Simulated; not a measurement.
# Cs2Se8Ge2K2, r2SCAN: a self-consistent calculation at fixed positions

Program: an electronic-structure code (development build), plane waves with its own PAW datasets. The cell is a slab in vacuum. It was generated, and needn't be a real material.

## Input

Lengths are in Å, energies in eV and positions fractional. Keys for the starting density, mixing and convergence are left out.

```yaml
crystal:
  lattice:
    - [7.088221, 0.0, 0.0]
    - [-0.063237, -13.064626, 0.0]
    - [0.0, 0.0, 20.6590587]
  atoms:
    - { symbol: Cs, position: [0.013344, 0.801777, 0.58855822] }
    - { symbol: Cs, position: [0.501051, 0.686118, 0.45393303] }
    - { symbol: Se, position: [0.248958, 0.875885, 0.47708263] }
    - { symbol: Se, position: [0.769288, 0.609027, 0.57029139] }
    - { symbol: Se, position: [0.265274, 0.608842, 0.58214118] }
    - { symbol: Se, position: [0.782679, 0.867619, 0.46122785] }
    - { symbol: Se, position: [0.551239, 0.126516, 0.53056096] }
    - { symbol: Se, position: [0.045728, 0.368634, 0.50494566] }
    - { symbol: Se, position: [0.098782, 0.628151, 0.41144179] }
    - { symbol: Se, position: [0.585869, 0.468951, 0.41482972] }
    - { symbol: Ge, position: [0.541762, 0.936141, 0.53169279] }
    - { symbol: Ge, position: [0.045224, 0.547438, 0.50991982] }
    - { symbol: K, position: [0.006197, 0.103807, 0.4811572] }
    - { symbol: K, position: [0.499566, 0.377319, 0.55971679] }
kpoints:
  mp_grid: { grid: [3, 2, 1], shift: [0.5, 0.5, 0.0] }
magnetization:
  spin_polarized: false
scf:
  occupations: { method: fermi_dirac }
  lower_state_search: "off"
hamiltonian:
  pseudopotentials: { kind: paw }
  xc: r2scan
efield:
  axis: 3
  dipole_correction: true
basis:
  ecutwfc: 500
```

## Result

- Free energy: -66890.3246 eV per cell, -4777.8803 eV per atom (its zero depends on the PAW datasets)
- Energy extrapolated to zero smearing: -66890.0761 eV per cell
- Valence electrons: 192
- k-points at the start of the run: 3
- Spin: not polarised

Electrons near each atom are the smooth valence density's integral over a sphere (radii in Å: Cs 1.40, Se 1.40, Ge 1.40, K 1.40). The spheres may overlap, only waves up to 11 Å⁻¹ are summed, and the values aren't ionic charges.

| Atom | Electrons |
|---|---|
| Cs 1 | 6.79 |
| Cs 2 | 6.79 |
| Se 3 | 14.94 |
| Se 4 | 14.92 |
| Se 5 | 15.05 |
| Se 6 | 14.94 |
| Se 7 | 14.89 |
| Se 8 | 14.93 |
| Se 9 | 14.90 |
| Se 10 | 14.65 |
| Ge 11 | 12.76 |
| Ge 12 | 13.17 |
| K 13 | 7.78 |
| K 14 | 7.80 |

Long-wave Fourier components of the smooth valence density, as its integral over the cell times exp(-iG·r), in electrons:

| h k l | d, Å | Re | Im |
|---|---|---|---|
| 0 0 1 | 20.659 | -178 | 3.37 |
| 0 1 0 | 13.065 | -29.1 | 41.7 |
| 0 1 1 | 11.042 | 23.4 | -35.4 |
| 0 1 -1 | 11.042 | 22.5 | -37.2 |
| 0 0 2 | 10.329 | 140 | -6.33 |
| 0 1 2 | 8.103 | -9.12 | 21.8 |
| 0 1 -2 | 8.103 | -4.71 | 22.3 |
| 1 0 0 | 7.088 | 2.75 | -1.97 |
| 0 0 3 | 6.886 | -91.1 | 8.65 |
| 1 0 1 | 6.705 | -1.98 | -0.89 |
| 1 0 -1 | 6.705 | -3.62 | 3.97 |
| 0 2 0 | 6.532 | 27.5 | -7.15 |
| 1 -1 0 | 6.243 | -27.6 | -2.92 |
| 0 2 1 | 6.228 | -17.7 | 0.79 |

This state isn't known to be the ground state.
